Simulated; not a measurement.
# Y4Mo2Pt4C2, r2SCAN: a self-consistent calculation at fixed positions

Program: an electronic-structure code (development build), plane waves with its own PAW datasets. The cell is a known structure type with other elements put in, then strained and with its atoms displaced. It was generated, and needn't be a real material.

## Input

Lengths are in Å, energies in eV and positions fractional. Keys for the starting density, mixing and convergence are left out.

```yaml
crystal:
  lattice:
    - [6.841129, -0.002349, 0.011453]
    - [-0.002349, 6.82537, 0.01567]
    - [0.006913, 0.009458, 4.127104]
  atoms:
    - { symbol: "Y", position: [0.167537, 0.682765, 0.498656] }
    - { symbol: "Y", position: [0.320025, 0.167849, 0.520811] }
    - { symbol: "Y", position: [0.815933, 0.331168, 0.504829] }
    - { symbol: "Y", position: [0.675158, 0.821587, 0.494352] }
    - { symbol: Mo, position: [0.992343, 0.015441, 0.991864] }
    - { symbol: Mo, position: [0.506107, 0.495253, 0.018082] }
    - { symbol: Pt, position: [0.638633, 0.130454, 0.008675] }
    - { symbol: Pt, position: [0.866506, 0.620612, 0.991745] }
    - { symbol: Pt, position: [0.387263, 0.860868, 0.965659] }
    - { symbol: Pt, position: [0.099864, 0.376578, 0.010514] }
    - { symbol: C, position: [0.000603, 0.009693, 0.530911] }
    - { symbol: C, position: [0.516181, 0.487517, 0.534203] }
kpoints:
  mp_grid: { grid: [3, 3, 4], shift: [0.5, 0.0, 0.0] }
magnetization:
  spin_polarized: false
scf:
  occupations: { method: fermi_dirac }
  lower_state_search: "off"
hamiltonian:
  pseudopotentials: { kind: paw }
  xc: r2scan
basis:
  ecutwfc: 500
```

## Result

- Free energy: -76030.9492 eV per cell, -6335.9124 eV per atom (its zero depends on the PAW datasets)
- Energy extrapolated to zero smearing: -76030.8287 eV per cell
- Valence electrons: 152
- k-points at the start of the run: 19
- Spin: not polarised

Electrons near each atom are the smooth valence density's integral over a sphere (radii in Å: Y 1.40, Mo 1.40, Pt 1.40, C 1.06). The spheres may overlap, only waves up to 11 Å⁻¹ are summed, and the values aren't ionic charges.

| Atom | Electrons |
|---|---|
| Y 1 | 9.06 |
| Y 2 | 9.07 |
| Y 3 | 9.26 |
| Y 4 | 9.13 |
| Mo 5 | 13.06 |
| Mo 6 | 12.97 |
| Pt 7 | 17.41 |
| Pt 8 | 17.53 |
| Pt 9 | 17.35 |
| Pt 10 | 17.48 |
| C 11 | 3.99 |
| C 12 | 3.94 |

Long-wave Fourier components of the smooth valence density, as its integral over the cell times exp(-iG·r), in electrons:

| h k l | d, Å | Re | Im |
|---|---|---|---|
| 1 0 0 | 6.841 | 1.38 | 6.14 |
| 0 1 0 | 6.825 | -1.65 | -1.04 |
| 1 -1 0 | 4.833 | -9.27 | 1.71 |
| 1 1 0 | 4.830 | -5.07 | -5.12 |
| 0 0 1 | 4.127 | 39.9 | 3.52 |
| 1 0 1 | 3.539 | 2.98 | 3.17 |
| 0 1 1 | 3.539 | -4.13 | 1.94 |
| 1 0 -1 | 3.529 | -0.99 | 4.34 |
| 0 1 -1 | 3.525 | 0.63 | -4.17 |
| 2 0 0 | 3.421 | 10.3 | -0.81 |
| 0 2 0 | 3.413 | 6.33 | -1.00 |
| 1 1 1 | 3.146 | -2.35 | -1.91 |
| 1 -1 -1 | 3.140 | -10.1 | 5.25 |
| 1 -1 1 | 3.137 | -6.76 | 3.40 |

This state isn't known to be the ground state.
